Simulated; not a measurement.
# INCa3, PBE: a self-consistent calculation at fixed positions

Program: an electronic-structure code (development build), plane waves with its own PAW datasets. The cell is a known structure type with other elements put in, then strained and with its atoms displaced. It was generated, and needn't be a real material.

## Input

Lengths are in Å, energies in eV and positions fractional. Keys for the starting density, mixing and convergence are left out.

```yaml
crystal:
  lattice:
    - [5.114291, -0.051345, -0.063498]
    - [-0.051345, 5.112902, 0.013885]
    - [-0.063498, 0.013885, 5.098305]
  atoms:
    - { symbol: I, position: [0.506179, 0.490801, 0.511414] }
    - { symbol: "N", position: [0.009207, 0.971465, 0.990589] }
    - { symbol: Ca, position: [0.991082, 0.503109, 0.509611] }
    - { symbol: Ca, position: [0.492517, 0.013896, 0.476154] }
    - { symbol: Ca, position: [0.467955, 0.512479, 0.016036] }
kpoints:
  mp_grid: { grid: [4, 4, 4], shift: [0.0, 0.0, 0.0] }
magnetization:
  spin_polarized: false
scf:
  occupations: { method: fermi_dirac }
  lower_state_search: "off"
hamiltonian:
  pseudopotentials: { kind: paw }
  xc: pbe
basis:
  ecutwfc: 420
```

## Result

- Free energy: -13340.5712 eV per cell, -2668.1142 eV per atom (its zero depends on the PAW datasets)
- Energy extrapolated to zero smearing: -13340.5033 eV per cell
- Valence electrons: 52
- k-points at the start of the run: 36
- Spin: not polarised

Electrons near each atom are the smooth valence density's integral over a sphere (radii in Å: I 1.40, N 1.02, Ca 1.40). The spheres may overlap, only waves up to 11 Å⁻¹ are summed, and the values aren't ionic charges.

| Atom | Electrons |
|---|---|
| I 1 | 15.73 |
| N 2 | 4.22 |
| Ca 3 | 8.78 |
| Ca 4 | 8.79 |
| Ca 5 | 8.77 |

Long-wave Fourier components of the smooth valence density, as its integral over the cell times exp(-iG·r), in electrons:

| h k l | d, Å | Re | Im |
|---|---|---|---|
| 1 0 0 | 5.112 | -16.9 | -1.23 |
| 0 1 0 | 5.112 | -17.1 | 0.10 |
| 0 0 1 | 5.097 | -17.0 | -0.23 |
| 1 0 -1 | 3.655 | 9.51 | -3.44 |
| 1 -1 0 | 3.651 | 8.89 | -1.63 |
| 0 1 1 | 3.619 | 9.17 | 1.01 |
| 0 1 -1 | 3.600 | 9.23 | 3.59 |
| 1 1 0 | 3.579 | 9.06 | 1.51 |
| 1 0 1 | 3.566 | 8.95 | -0.61 |
| 1 -1 -1 | 2.999 | 9.52 | 2.10 |
| 1 1 -1 | 2.948 | 9.74 | 0.02 |
| 1 -1 1 | 2.939 | 9.71 | 3.73 |
| 1 1 1 | 2.910 | 9.78 | 1.66 |
| 2 0 0 | 2.556 | 25.5 | 1.96 |

This state isn't known to be the ground state.
